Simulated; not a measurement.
# SmH2, r2SCAN50: a self-consistent calculation at fixed positions

Program: an electronic-structure code (development build), plane waves with its own PAW datasets. The cell is a known structure type with other elements put in, at an estimated volume. It was generated, and needn't be a real material.

## Input

Lengths are in Å, energies in eV and positions fractional. Keys for the starting density, mixing and convergence are left out.

```yaml
crystal:
  lattice:
    - [0.0, 2.627229, 2.627229]
    - [2.627229, 0.0, 2.627229]
    - [2.627229, 2.627229, 0.0]
  atoms:
    - { symbol: Sm, position: [0.0, 0.0, 0.0] }
    - { symbol: H, position: [0.25, 0.25, 0.25] }
    - { symbol: H, position: [0.75, 0.75, 0.75] }
kpoints:
  mp_grid: { grid: [4, 4, 4], shift: [0, 0, 0] }
magnetization:
  spin_polarized: false
scf:
  occupations: { method: gaussian, width: 0.067 }
hamiltonian:
  pseudopotentials: { kind: paw }
  xc: r2scan50
basis:
  ecutwfc: 500
```

## Result

The hybrid ran on the mesh above. Its free energy and density were then corrected to a 6×6×6 mesh, by adding the change that an r2SCAN run showed between the two meshes.

- Free energy: -8280.8096 eV per cell, -2760.2699 eV per atom (its zero depends on the PAW datasets)
- Valence electrons: 18
- Spin: not polarised

Electrons near each atom are the smooth valence density's integral over a sphere (radii in Å: Sm 1.40, H 0.66). The spheres may overlap, only waves up to 11 Å⁻¹ are summed, and the values aren't ionic charges.

| Atom | Electrons |
|---|---|
| Sm 1 | 13.93 |
| H 2 | 0.74 |
| H 3 | 0.74 |

Long-wave Fourier components of the smooth valence density, as its integral over the cell times exp(-iG·r), in electrons:

| h k l | d, Å | Re | Im |
|---|---|---|---|
| 0 0 1 | 3.034 | 9.06 | 0.00 |
| 0 1 0 | 3.034 | 9.06 | 0.00 |
| 1 0 0 | 3.034 | 9.06 | 0.00 |
| 1 1 1 | 3.034 | 9.06 | 0.00 |
| 0 1 1 | 2.627 | 6.17 | 0.00 |
| 1 0 1 | 2.627 | 6.17 | 0.00 |
| 1 1 0 | 2.627 | 6.17 | 0.00 |
| 1 1 2 | 1.858 | 5.53 | 0.00 |
| 1 2 1 | 1.858 | 5.53 | 0.00 |
| 1 -1 0 | 1.858 | 5.53 | 0.00 |
| 2 1 1 | 1.858 | 5.53 | 0.00 |
| 0 1 -1 | 1.858 | 5.53 | 0.00 |
| 1 0 -1 | 1.858 | 5.53 | 0.00 |
| 1 2 2 | 1.584 | 3.14 | 0.00 |

A later search on this cell and these settings reached a state 41 meV per atom lower, so the state above isn't the ground state.
